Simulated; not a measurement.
# Sb2Mn2Eu, PBE: a self-consistent calculation at fixed positions

Program: an electronic-structure code (development build), plane waves with its own PAW datasets. The cell matches entry 1525185 of the Crystallography Open Database, at 0.987 times its volume per atom.

## Input

Lengths are in Å, energies in eV and positions fractional. Keys for the starting density, mixing and convergence are left out.

```yaml
crystal:
  lattice:
    - [4.549748, 0.0, 0.0]
    - [-2.274874, 3.940201, 0.0]
    - [0.0, 0.0, 7.626054]
  atoms:
    - { symbol: Sb, position: [0.3333, 0.6667, 0.26] }
    - { symbol: Sb, position: [0.6667, 0.3333, 0.74] }
    - { symbol: Mn, position: [0.3333, 0.6667, 0.62] }
    - { symbol: Mn, position: [0.6667, 0.3333, 0.38] }
    - { symbol: Eu, position: [0.0, 0.0, 0.0] }
kpoints:
  mp_grid: { grid: [5, 5, 3], shift: [0.0, 0.0, 0.0] }
magnetization:
  spin_polarized: false
scf:
  occupations: { method: fermi_dirac }
  lower_state_search: "off"
hamiltonian:
  pseudopotentials: { kind: paw }
  xc: pbe
basis:
  ecutwfc: 420
```

## Result

- Free energy: -29524.9604 eV per cell, -5904.9921 eV per atom (its zero depends on the PAW datasets)
- Energy extrapolated to zero smearing: -29524.3300 eV per cell
- Valence electrons: 77
- k-points at the start of the run: 24
- Spin: not polarised

Electrons near each atom are the smooth valence density's integral over a sphere (radii in Å: Sb 1.40, Mn 1.40, Eu 1.40). The spheres may overlap, only waves up to 11 Å⁻¹ are summed, and the values aren't ionic charges.

| Atom | Electrons |
|---|---|
| Sb 1 | 13.17 |
| Sb 2 | 13.17 |
| Mn 3 | 14.09 |
| Mn 4 | 14.09 |
| Eu 5 | 14.67 |

Long-wave Fourier components of the smooth valence density, as its integral over the cell times exp(-iG·r), in electrons:

| h k l | d, Å | Re | Im |
|---|---|---|---|
| 0 0 1 | 7.626 | -7.04 | 0.00 |
| 0 1 0 | 3.940 | -10.9 | 0.00 |
| 1 0 0 | 3.940 | -10.9 | 0.00 |
| 1 -1 0 | 3.940 | -11.0 | 0.00 |
| 0 0 2 | 3.813 | -7.97 | 0.00 |
| 0 1 1 | 3.501 | 23.5 | 0.00 |
| 0 1 -1 | 3.501 | 15.8 | 0.00 |
| 1 0 1 | 3.501 | 15.8 | 0.00 |
| 1 0 -1 | 3.501 | 23.5 | 0.00 |
| 1 -1 1 | 3.501 | 23.5 | 0.00 |
| 1 -1 -1 | 3.501 | 15.8 | 0.00 |
| 0 1 2 | 2.740 | 31.4 | 0.00 |
| 0 1 -2 | 2.740 | 1.32 | 0.00 |
| 1 0 2 | 2.740 | 1.32 | 0.00 |

This state isn't known to be the ground state.
